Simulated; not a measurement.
# Cd2Bi2Ca, r2SCAN: a self-consistent calculation at fixed positions

Program: an electronic-structure code (development build), plane waves with its own PAW datasets. The cell is a known structure type with other elements put in, at an estimated volume. It was generated, and needn't be a real material.

## Input

Lengths are in Å, energies in eV and positions fractional. Keys for the starting density, mixing and convergence are left out.

```yaml
crystal:
  lattice:
    - [2.335781, 4.045689, 0.0]
    - [-2.335781, 4.045689, 0.0]
    - [0.0, 0.0, 7.633868]
  atoms:
    - { symbol: Cd, position: [0.3333, 0.3334, 0.6297] }
    - { symbol: Cd, position: [0.6667, 0.6666, 0.3703] }
    - { symbol: Bi, position: [0.3333, 0.3334, 0.2387] }
    - { symbol: Bi, position: [0.6667, 0.6666, 0.7613] }
    - { symbol: Ca, position: [0.0, 0.0, 0.0] }
kpoints:
  mp_grid: { grid: [5, 5, 3], shift: [0.0, 0.0, 0.5] }
magnetization:
  spin_polarized: false
scf:
  occupations: { method: fermi_dirac }
  lower_state_search: "off"
hamiltonian:
  pseudopotentials: { kind: paw }
  xc: r2scan
basis:
  ecutwfc: 500
```

## Result

- Free energy: -43182.1726 eV per cell, -8636.4345 eV per atom (its zero depends on the PAW datasets)
- Energy extrapolated to zero smearing: -43182.1660 eV per cell
- Valence electrons: 80
- k-points at the start of the run: 24
- Spin: not polarised

Electrons near each atom are the smooth valence density's integral over a sphere (radii in Å: Cd 1.40, Bi 1.40, Ca 1.40). The spheres may overlap, only waves up to 11 Å⁻¹ are summed, and the values aren't ionic charges.

| Atom | Electrons |
|---|---|
| Cd 1 | 18.74 |
| Cd 2 | 18.74 |
| Bi 3 | 13.07 |
| Bi 4 | 13.07 |
| Ca 5 | 8.37 |

Long-wave Fourier components of the smooth valence density, as its integral over the cell times exp(-iG·r), in electrons:

| h k l | d, Å | Re | Im |
|---|---|---|---|
| 0 0 1 | 7.634 | -14.8 | 0.00 |
| 0 1 0 | 4.046 | -19.4 | 0.00 |
| 1 0 0 | 4.046 | -19.3 | 0.00 |
| 1 1 0 | 4.046 | -19.3 | 0.00 |
| 0 0 2 | 3.817 | -14.9 | 0.00 |
| 0 1 1 | 3.575 | 18.4 | 0.00 |
| 0 1 -1 | 3.575 | 13.3 | 0.00 |
| 1 0 1 | 3.575 | 18.4 | 0.00 |
| 1 0 -1 | 3.575 | 13.3 | 0.00 |
| 1 1 1 | 3.575 | 13.3 | 0.00 |
| 1 1 -1 | 3.575 | 18.4 | 0.00 |
| 0 1 2 | 2.776 | -10.7 | 0.00 |
| 0 1 -2 | 2.776 | 36.9 | 0.00 |
| 1 0 2 | 2.776 | -10.7 | 0.00 |

This state isn't known to be the ground state.
